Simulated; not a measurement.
# Ga4Li4S7, a composed functional: a self-consistent calculation at fixed positions

Program: an electronic-structure code (development build), plane waves with its own PAW datasets. The cell is a crystal's, with a point defect. It was generated, and needn't be a real material.

## Input

Lengths are in Å, energies in eV and positions fractional. Keys for the starting density, mixing and convergence are left out.

```yaml
crystal:
  lattice:
    - [6.320817, 0.04553, 0.049289]
    - [0.054964, 7.652243, 0.056396]
    - [0.04705, 0.044595, 6.047719]
  atoms:
    - { symbol: Ga, position: [0.080588, 0.907544, 0.63063] }
    - { symbol: Ga, position: [0.948471, 0.151633, 0.109508] }
    - { symbol: Ga, position: [0.438814, 0.371959, 0.12094] }
    - { symbol: Ga, position: [0.578734, 0.649174, 0.646646] }
    - { symbol: Li, position: [0.432838, 0.896481, 0.151947] }
    - { symbol: Li, position: [0.599528, 0.115937, 0.623358] }
    - { symbol: Li, position: [0.08489, 0.360308, 0.621041] }
    - { symbol: Li, position: [0.922315, 0.600483, 0.103203] }
    - { symbol: S, position: [0.108832, 0.877162, 0.978085] }
    - { symbol: S, position: [0.938976, 0.117797, 0.501702] }
    - { symbol: S, position: [0.437941, 0.371236, 0.509723] }
    - { symbol: S, position: [0.922442, 0.623323, 0.530411] }
    - { symbol: S, position: [0.096385, 0.373658, 0.01154] }
    - { symbol: S, position: [0.57086, 0.114795, 0.027751] }
    - { symbol: S, position: [0.39684, 0.860825, 0.465297] }
kpoints:
  mp_grid: { grid: [3, 3, 3], shift: [0.0, 0.0, 0.0] }
magnetization:
  spin_polarized: false
scf:
  occupations: { method: gaussian, width: 0.0215 }
  lower_state_search: "off"
hamiltonian:
  pseudopotentials: { kind: paw }
  xc: { exchange: r2scan, correlation: pbe }
total_charge: 1
basis:
  ecutwfc: 500
```

## Result

- Free energy: -22338.3071 eV per cell, -1489.2205 eV per atom (its zero depends on the PAW datasets)
- Energy extrapolated to zero smearing: -22338.3054 eV per cell
- Valence electrons: 105
- k-points at the start of the run: 14
- Spin: not polarised

Electrons near each atom are the smooth valence density's integral over a sphere (radii in Å: Ga 1.40, Li 1.40, S 1.32). The spheres may overlap, only waves up to 11 Å⁻¹ are summed, and the values aren't ionic charges.

| Atom | Electrons |
|---|---|
| Ga 1 | 12.76 |
| Ga 2 | 12.26 |
| Ga 3 | 12.06 |
| Ga 4 | 11.94 |
| Li 5 | 3.80 |
| Li 6 | 3.03 |
| Li 7 | 3.22 |
| Li 8 | 2.85 |
| S 9 | 5.49 |
| S 10 | 5.71 |
| S 11 | 5.35 |
| S 12 | 5.35 |
| S 13 | 5.68 |
| S 14 | 5.46 |
| S 15 | 5.54 |

Long-wave Fourier components of the smooth valence density, as its integral over the cell times exp(-iG·r), in electrons:

| h k l | d, Å | Re | Im |
|---|---|---|---|
| 0 1 0 | 7.651 | 5.84 | -6.09 |
| 1 0 0 | 6.320 | 4.25 | -5.11 |
| 0 0 1 | 6.047 | -2.90 | 2.02 |
| 1 1 0 | 4.907 | 18.8 | -3.32 |
| 1 -1 0 | 4.839 | 17.7 | -0.86 |
| 0 1 1 | 4.778 | -18.7 | -19.5 |
| 0 1 -1 | 4.711 | 18.7 | -21.8 |
| 1 0 1 | 4.403 | 1.40 | 0.07 |
| 1 0 -1 | 4.336 | 4.22 | -4.74 |
| 1 1 1 | 3.850 | 5.44 | 11.0 |
| 0 2 0 | 3.825 | -1.49 | 3.95 |
| 1 -1 1 | 3.783 | 1.90 | 9.52 |
| 1 -1 -1 | 3.773 | -9.90 | 0.55 |
| 1 1 -1 | 3.771 | -8.75 | 7.70 |

This state isn't known to be the ground state.
